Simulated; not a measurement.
# Tl5BePt6, PBE: a self-consistent calculation at fixed positions

Program: an electronic-structure code (development build), plane waves with its own PAW datasets. The cell is a crystal's, with a point defect. It was generated, and needn't be a real material.

## Input

Lengths are in Å, energies in eV and positions fractional. Keys for the starting density, mixing and convergence are left out.

```yaml
crystal:
  lattice:
    - [2.790251, 4.840004, 0.022246]
    - [-2.681125, 4.777, -0.039077]
    - [0.101509, -0.016086, 9.308053]
  atoms:
    - { symbol: Tl, position: [0.520896, 0.473352, 0.96166] }
    - { symbol: Tl, position: [0.512026, 0.489651, 0.501716] }
    - { symbol: Be, position: [0.501122, 0.957685, 0.033754] }
    - { symbol: Tl, position: [0.459661, 0.003753, 0.504055] }
    - { symbol: Tl, position: [0.021559, 0.517257, 0.997639] }
    - { symbol: Tl, position: [0.068638, 0.520246, 0.506346] }
    - { symbol: Pt, position: [0.041083, 0.902307, 0.973826] }
    - { symbol: Pt, position: [0.940605, 0.026045, 0.537594] }
    - { symbol: Pt, position: [0.35892, 0.314245, 0.24522] }
    - { symbol: Pt, position: [0.344134, 0.310141, 0.757537] }
    - { symbol: Pt, position: [0.748926, 0.618366, 0.243637] }
    - { symbol: Pt, position: [0.718854, 0.637203, 0.76019] }
kpoints:
  mp_grid: { grid: [4, 4, 2], shift: [0.5, 0.0, 0.0] }
magnetization:
  spin_polarized: false
scf:
  occupations: { method: fermi_dirac }
  lower_state_search: "off"
hamiltonian:
  pseudopotentials: { kind: paw }
  xc: pbe
basis:
  ecutwfc: 420
```

## Result

- Free energy: -132438.3195 eV per cell, -11036.5266 eV per atom (its zero depends on the PAW datasets)
- Energy extrapolated to zero smearing: -132438.2301 eV per cell
- Valence electrons: 175
- k-points at the start of the run: 16
- Spin: not polarised

Electrons near each atom are the smooth valence density's integral over a sphere (radii in Å: Tl 1.40, Be 1.31, Pt 1.40). The spheres may overlap, only waves up to 11 Å⁻¹ are summed, and the values aren't ionic charges.

| Atom | Electrons |
|---|---|
| Tl 1 | 11.72 |
| Tl 2 | 11.79 |
| Be 3 | 1.54 |
| Tl 4 | 11.64 |
| Tl 5 | 12.03 |
| Tl 6 | 11.84 |
| Pt 7 | 17.26 |
| Pt 8 | 17.09 |
| Pt 9 | 16.84 |
| Pt 10 | 17.02 |
| Pt 11 | 16.82 |
| Pt 12 | 16.91 |

Long-wave Fourier components of the smooth valence density, as its integral over the cell times exp(-iG·r), in electrons:

| h k l | d, Å | Re | Im |
|---|---|---|---|
| 0 0 1 | 9.306 | -7.30 | 10.3 |
| 1 1 0 | 4.808 | -14.7 | 16.2 |
| 1 0 0 | 4.801 | -4.00 | 1.21 |
| 0 1 0 | 4.708 | -32.6 | 0.17 |
| 0 0 2 | 4.653 | 17.0 | 2.12 |
| 1 0 1 | 4.298 | 9.29 | -0.67 |
| 1 1 -1 | 4.278 | 5.08 | -5.13 |
| 1 1 1 | 4.265 | 4.43 | 7.86 |
| 1 0 -1 | 4.237 | 8.46 | -4.29 |
| 0 1 -1 | 4.237 | -10.0 | 5.83 |
| 0 1 1 | 4.166 | -12.7 | 13.3 |
| 1 0 2 | 3.371 | 31.6 | -13.0 |
| 1 1 -2 | 3.350 | 41.1 | 6.16 |
| 0 1 -2 | 3.345 | 26.3 | 16.2 |

This state isn't known to be the ground state.
